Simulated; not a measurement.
# P10Sn6, PBE: a self-consistent calculation at fixed positions

Program: an electronic-structure code (development build), plane waves with its own PAW datasets. The cell is a known structure type with other elements put in, then strained and with its atoms displaced. It was generated, and needn't be a real material.

## Input

Lengths are in Å, energies in eV and positions fractional. Keys for the starting density, mixing and convergence are left out.

```yaml
crystal:
  lattice:
    - [8.390773, 0.101521, 0.134312]
    - [-4.107467, 7.136717, -0.117581]
    - [0.104482, -0.045293, 6.560663]
  atoms:
    - { symbol: P, position: [0.286938, 0.960148, 0.256096] }
    - { symbol: P, position: [0.226381, 0.266524, 0.773609] }
    - { symbol: P, position: [0.994114, 0.232427, 0.198562] }
    - { symbol: P, position: [0.731582, 0.954633, 0.734278] }
    - { symbol: P, position: [0.733684, 0.752164, 0.229138] }
    - { symbol: P, position: [0.984706, 0.762946, 0.740042] }
    - { symbol: Sn, position: [0.604061, 0.005082, 0.216446] }
    - { symbol: Sn, position: [0.625405, 0.589109, 0.729033] }
    - { symbol: Sn, position: [0.997368, 0.635526, 0.283083] }
    - { symbol: Sn, position: [0.384606, 0.977405, 0.760292] }
    - { symbol: Sn, position: [0.385408, 0.377248, 0.208616] }
    - { symbol: Sn, position: [0.995793, 0.372867, 0.734177] }
    - { symbol: P, position: [0.314747, 0.690882, 0.011499] }
    - { symbol: P, position: [0.677893, 0.31093, 0.527483] }
    - { symbol: P, position: [0.683445, 0.330216, 0.009622] }
    - { symbol: P, position: [0.328473, 0.615102, 0.521174] }
kpoints:
  mp_grid: { grid: [3, 3, 3], shift: [0.0, 0.0, 0.0] }
magnetization:
  spin_polarized: false
scf:
  occupations: { method: fermi_dirac }
  lower_state_search: "off"
hamiltonian:
  pseudopotentials: { kind: paw }
  xc: pbe
basis:
  ecutwfc: 420
```

## Result

- Free energy: -43690.5405 eV per cell, -2730.6588 eV per atom (its zero depends on the PAW datasets)
- Energy extrapolated to zero smearing: -43690.3054 eV per cell
- Valence electrons: 134
- k-points at the start of the run: 14
- Spin: not polarised

Electrons near each atom are the smooth valence density's integral over a sphere (radii in Å: P 1.39, Sn 1.40). The spheres may overlap, only waves up to 11 Å⁻¹ are summed, and the values aren't ionic charges.

| Atom | Electrons |
|---|---|
| P 1 | 4.27 |
| P 2 | 4.08 |
| P 3 | 3.95 |
| P 4 | 4.01 |
| P 5 | 4.01 |
| P 6 | 4.06 |
| Sn 7 | 12.15 |
| Sn 8 | 12.09 |
| Sn 9 | 12.05 |
| Sn 10 | 12.02 |
| Sn 11 | 11.99 |
| Sn 12 | 12.10 |
| P 13 | 4.12 |
| P 14 | 4.09 |
| P 15 | 4.09 |
| P 16 | 4.04 |

Long-wave Fourier components of the smooth valence density, as its integral over the cell times exp(-iG·r), in electrons:

| h k l | d, Å | Re | Im |
|---|---|---|---|
| 1 0 0 | 7.322 | -12.5 | 1.25 |
| 0 1 0 | 7.185 | -11.3 | 1.14 |
| 1 -1 0 | 7.166 | -14.1 | -1.31 |
| 0 0 1 | 6.558 | 2.81 | 1.61 |
| 1 0 1 | 4.936 | -6.93 | -0.40 |
| 1 -1 1 | 4.924 | -1.10 | 3.14 |
| 0 1 -1 | 4.879 | 3.83 | -1.09 |
| 1 0 -1 | 4.835 | -4.12 | -4.21 |
| 0 1 1 | 4.809 | 6.04 | -6.90 |
| 1 -1 -1 | 4.756 | 2.52 | 1.32 |
| 1 1 0 | 4.204 | -20.2 | -0.74 |
| 2 -1 0 | 4.193 | -14.2 | 2.65 |
| 1 -2 0 | 4.116 | -31.7 | 3.45 |
| 2 0 0 | 3.661 | 12.9 | 0.99 |

This state isn't known to be the ground state.
